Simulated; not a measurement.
# Rh4Au2, PBEsol with spin-orbit coupling: a self-consistent calculation at fixed positions

Program: an electronic-structure code (development build), plane waves with its own PAW datasets. The cell is a known structure type with other elements put in, at an estimated volume. It was generated, and needn't be a real material.

## Input

Lengths are in Å, energies in eV and positions fractional. Keys for the starting density, mixing and convergence are left out.

```yaml
crystal:
  lattice:
    - [0.0, 3.42317621, 3.42317621]
    - [3.42317621, 0.0, 3.42317621]
    - [3.42317621, 3.42317621, 0.0]
  atoms:
    - { symbol: Rh, position: [0.625, 0.625, 0.625], spin: 1, spin_axis: [0.70711, 0.70711, 0.0] }
    - { symbol: Rh, position: [0.125, 0.625, 0.625], spin: 1, spin_axis: [0.70711, 0.70711, 0.0] }
    - { symbol: Rh, position: [0.625, 0.625, 0.125], spin: 1, spin_axis: [0.70711, 0.70711, 0.0] }
    - { symbol: Rh, position: [0.625, 0.125, 0.625], spin: 1, spin_axis: [0.70711, 0.70711, 0.0] }
    - { symbol: Au, position: [0.0, 0.0, 0.0] }
    - { symbol: Au, position: [0.25, 0.25, 0.25] }
kpoints:
  mp_grid: { grid: [5, 5, 5], shift: [0.0, 0.0, 0.0] }
magnetization:
  noncollinear: true
  spin_orbit: true
scf:
  occupations: { method: fermi_dirac }
hamiltonian:
  pseudopotentials: { kind: paw_fr }
  xc: pbesol
basis:
  ecutwfc: 420
```

## Result

- Free energy: -51446.1734 eV per cell, -8574.3622 eV per atom (its zero depends on the PAW datasets)
- Energy extrapolated to zero smearing: -51446.0304 eV per cell
- Valence electrons: 106
- k-points at the start of the run: 27
- Spin: spinor wavefunctions, with every site's spin moment under 0.01 μB

Electrons near each atom are the smooth valence density's integral over a sphere (radii in Å: Rh 1.40, Au 1.40). The spheres may overlap, only waves up to 11 Å⁻¹ are summed, and the values aren't ionic charges.

| Atom | Electrons |
|---|---|
| Rh 1 | 16.98 |
| Rh 2 | 16.98 |
| Rh 3 | 16.98 |
| Rh 4 | 16.98 |
| Au 5 | 18.00 |
| Au 6 | 18.00 |

Long-wave Fourier components of the smooth valence density, as its integral over the cell times exp(-iG·r), in electrons:

| h k l | d, Å | Re | Im |
|---|---|---|---|
| 0 0 1 | 3.953 | -3.98 | 3.98 |
| 0 1 0 | 3.953 | -3.98 | 3.98 |
| 1 0 0 | 3.953 | -3.98 | 3.98 |
| 1 1 1 | 3.953 | -3.98 | -3.98 |
| 1 2 1 | 2.421 | 18.5 | 0.00 |
| 2 1 1 | 2.421 | 18.5 | 0.00 |
| 0 1 -1 | 2.421 | 18.5 | 0.00 |
| 1 0 -1 | 2.421 | 18.5 | 0.00 |
| 1 1 2 | 2.421 | 18.5 | 0.00 |
| 1 -1 0 | 2.421 | 18.5 | 0.00 |
| 0 1 2 | 2.064 | 17.3 | 17.3 |
| 0 2 1 | 2.064 | 17.3 | 17.3 |
| 1 0 2 | 2.064 | 17.3 | 17.3 |
| 1 2 2 | 2.064 | 17.3 | -17.3 |

This state isn't known to be the ground state.
